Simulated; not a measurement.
# PdS2, a composed functional: a self-consistent calculation at fixed positions

Program: an electronic-structure code (development build), plane waves with its own PAW datasets. The cell is a known structure type with other elements put in, at an estimated volume. It was generated, and needn't be a real material.

## Input

Lengths are in Å, energies in eV and positions fractional. Keys for the starting density, mixing and convergence are left out.

```yaml
crystal:
  lattice:
    - [3.57432, 0.0, 0.0]
    - [-1.78716, 3.095453, 0.0]
    - [0.0, 0.0, 4.858541]
  atoms:
    - { symbol: Pd, position: [0.0, 0.0, 0.0] }
    - { symbol: S, position: [0.33333, 0.66667, 0.25] }
    - { symbol: S, position: [0.66667, 0.33333, 0.75] }
kpoints:
  mp_grid: { grid: [4, 4, 2], shift: [0, 0, 0] }
magnetization:
  spin_polarized: false
scf:
  occupations: { method: fermi_dirac, width: 0.0207 }
hamiltonian:
  pseudopotentials: { kind: paw }
  xc:
    exchange: pbe
    correlation: pbe
    exx: { coeff: 0.28, omega: 0.311 }
basis:
  ecutwfc: 420
```

## Result

The hybrid ran on the mesh above. Its free energy and density were then corrected to a 6×6×4 mesh, by adding the change that a PBE run showed between the two meshes.

- Free energy: -8781.1605 eV per cell, -2927.0535 eV per atom (its zero depends on the PAW datasets)
- Valence electrons: 30
- k-points at the start of the run: 8
- Spin: not polarised

Electrons near each atom are the smooth valence density's integral over a sphere (radii in Å: Pd 1.40, S 1.32). The spheres may overlap, only waves up to 11 Å⁻¹ are summed, and the values aren't ionic charges.

| Atom | Electrons |
|---|---|
| Pd 1 | 17.58 |
| S 2 | 5.29 |
| S 3 | 5.29 |

Long-wave Fourier components of the smooth valence density, as the integral over the cell of the density times exp(-iG·r), in electrons:

| h k l | d, Å | Re | Im |
|---|---|---|---|
| 0 0 1 | 4.859 | 14.9 | 0.00 |
| 0 1 0 | 3.095 | 9.16 | 0.00 |
| 1 0 0 | 3.095 | 9.16 | 0.00 |
| 1 -1 0 | 3.095 | 9.16 | 0.00 |
| 0 1 1 | 2.611 | 13.6 | 0.00 |
| 0 1 -1 | 2.611 | 6.87 | 0.00 |
| 1 0 1 | 2.611 | 6.87 | 0.00 |
| 1 0 -1 | 2.611 | 13.6 | 0.00 |
| 1 -1 1 | 2.611 | 13.6 | 0.00 |
| 1 -1 -1 | 2.611 | 6.87 | 0.00 |
| 0 0 2 | 2.429 | 6.31 | 0.00 |
| 0 1 2 | 1.911 | 7.42 | 0.00 |
| 0 1 -2 | 1.911 | 7.45 | 0.00 |
| 1 0 2 | 1.911 | 7.45 | 0.00 |

This state isn't known to be the ground state.
